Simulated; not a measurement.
# Sn4Ti4O12, PBE +U: a self-consistent calculation at fixed positions

Program: an electronic-structure code (development build), plane waves with its own PAW datasets. The cell is a known structure type with other elements put in, at an estimated volume. It was generated, and needn't be a real material.

## Input

Lengths are in Å, energies in eV and positions fractional. Keys for the starting density, mixing and convergence are left out.

```yaml
crystal:
  lattice:
    - [0.0, 8.72909147, 0.0]
    - [-2.51987396, 1.45484858, 4.81730603]
    - [2.51987396, 1.45484858, 4.81730603]
  atoms:
    - { symbol: Sn, position: [0.42116, 0.73652, 0.73652] }
    - { symbol: Sn, position: [0.92116, 0.23652, 0.23652] }
    - { symbol: Sn, position: [0.07884, 0.76348, 0.76348] }
    - { symbol: Sn, position: [0.57884, 0.26348, 0.26348] }
    - { symbol: Ti, position: [0.32015, 0.03955, 0.03955] }
    - { symbol: Ti, position: [0.82015, 0.53955, 0.53955] }
    - { symbol: Ti, position: [0.17985, 0.46045, 0.46045] }
    - { symbol: Ti, position: [0.67985, 0.96045, 0.96045] }
    - { symbol: O, position: [0.397665, 0.557805, 0.164505] }
    - { symbol: O, position: [0.897665, 0.057805, 0.664505] }
    - { symbol: O, position: [0.022265, 0.539905, 0.182405] }
    - { symbol: O, position: [0.522265, 0.039905, 0.682405] }
    - { symbol: O, position: [0.218915, 0.985755, 0.736555] }
    - { symbol: O, position: [0.718915, 0.485755, 0.236555] }
    - { symbol: O, position: [0.102335, 0.942195, 0.335495] }
    - { symbol: O, position: [0.602335, 0.442195, 0.835495] }
    - { symbol: O, position: [0.477735, 0.960095, 0.317595] }
    - { symbol: O, position: [0.977735, 0.460095, 0.817595] }
    - { symbol: O, position: [0.281085, 0.514245, 0.763445] }
    - { symbol: O, position: [0.781085, 0.014245, 0.263445] }
kpoints:
  mp_grid: { grid: [2, 4, 4], shift: [0.0, 0.5, 0.5] }
magnetization:
  spin_polarized: true
scf:
  occupations: { method: gaussian, width: 0.174 }
hamiltonian:
  pseudopotentials: { kind: paw }
  xc: pbe
  hubbard:
    projectors: all-electron-ortho-atomic
    sites: [{ species: Ti, l: d, u: 6.29, j: 0.68 }]
basis:
  ecutwfc: 420
```

## Result

- Free energy: -40892.8340 eV per cell, -2044.6417 eV per atom (its zero depends on the PAW datasets)
- Energy extrapolated to zero smearing: -40892.8340 eV per cell
- Valence electrons: 176
- k-points at the start of the run: 16 (the crystal's symmetry wasn't imposed)
- Spin: collinear
- Total spin moment of the cell: about 0.0 μB

Electrons near each atom are the smooth valence density's integral over a sphere (radii in Å: Sn 1.40, Ti 1.40, O 0.95). The spheres may overlap, only waves up to 11 Å⁻¹ are summed, and the values aren't ionic charges. The spin moments are the program's own, from other spheres that don't overlap.

| Atom | Electrons | Spin moment, μB |
|---|---|---|
| Sn 1 | 14.01 | 0.00 |
| Sn 2 | 14.01 | 0.00 |
| Sn 3 | 14.01 | 0.00 |
| Sn 4 | 14.01 | 0.00 |
| Ti 5 | 11.06 | 1.36 |
| Ti 6 | 11.06 | 1.36 |
| Ti 7 | 11.06 | -1.36 |
| Ti 8 | 11.06 | -1.36 |
| O 9 | 5.95 | 0.00 |
| O 10 | 5.95 | 0.00 |
| O 11 | 5.95 | 0.00 |
| O 12 | 5.95 | 0.00 |
| O 13 | 5.95 | 0.00 |
| O 14 | 5.95 | 0.00 |
| O 15 | 5.95 | 0.00 |
| O 16 | 5.95 | 0.00 |
| O 17 | 5.95 | 0.00 |
| O 18 | 5.95 | 0.00 |
| O 19 | 5.95 | 0.00 |
| O 20 | 5.95 | 0.00 |

Long-wave Fourier components of the smooth valence density, as its integral over the cell times exp(-iG·r), in electrons:

| h k l | d, Å | Re | Im |
|---|---|---|---|
| 0 1 1 | 4.817 | -20.3 | 0.00 |
| 1 0 1 | 4.178 | 6.03 | 0.00 |
| 1 1 0 | 4.178 | 6.03 | 0.00 |
| 2 0 0 | 4.178 | 6.04 | 0.00 |
| 1 0 -1 | 3.736 | -28.8 | 0.00 |
| 1 -1 0 | 3.736 | -28.8 | 0.00 |
| 2 1 1 | 3.736 | -28.8 | 0.00 |
| 1 1 2 | 2.783 | -42.4 | 0.00 |
| 1 2 1 | 2.783 | -42.4 | 0.00 |
| 2 -1 -1 | 2.783 | -42.4 | 0.00 |
| 0 1 -1 | 2.520 | 30.5 | 0.00 |
| 3 0 1 | 2.520 | 30.5 | 0.00 |
| 3 1 0 | 2.520 | 30.5 | 0.00 |
| 1 -2 -1 | 2.410 | 10.8 | 0.00 |

This state isn't known to be the ground state.
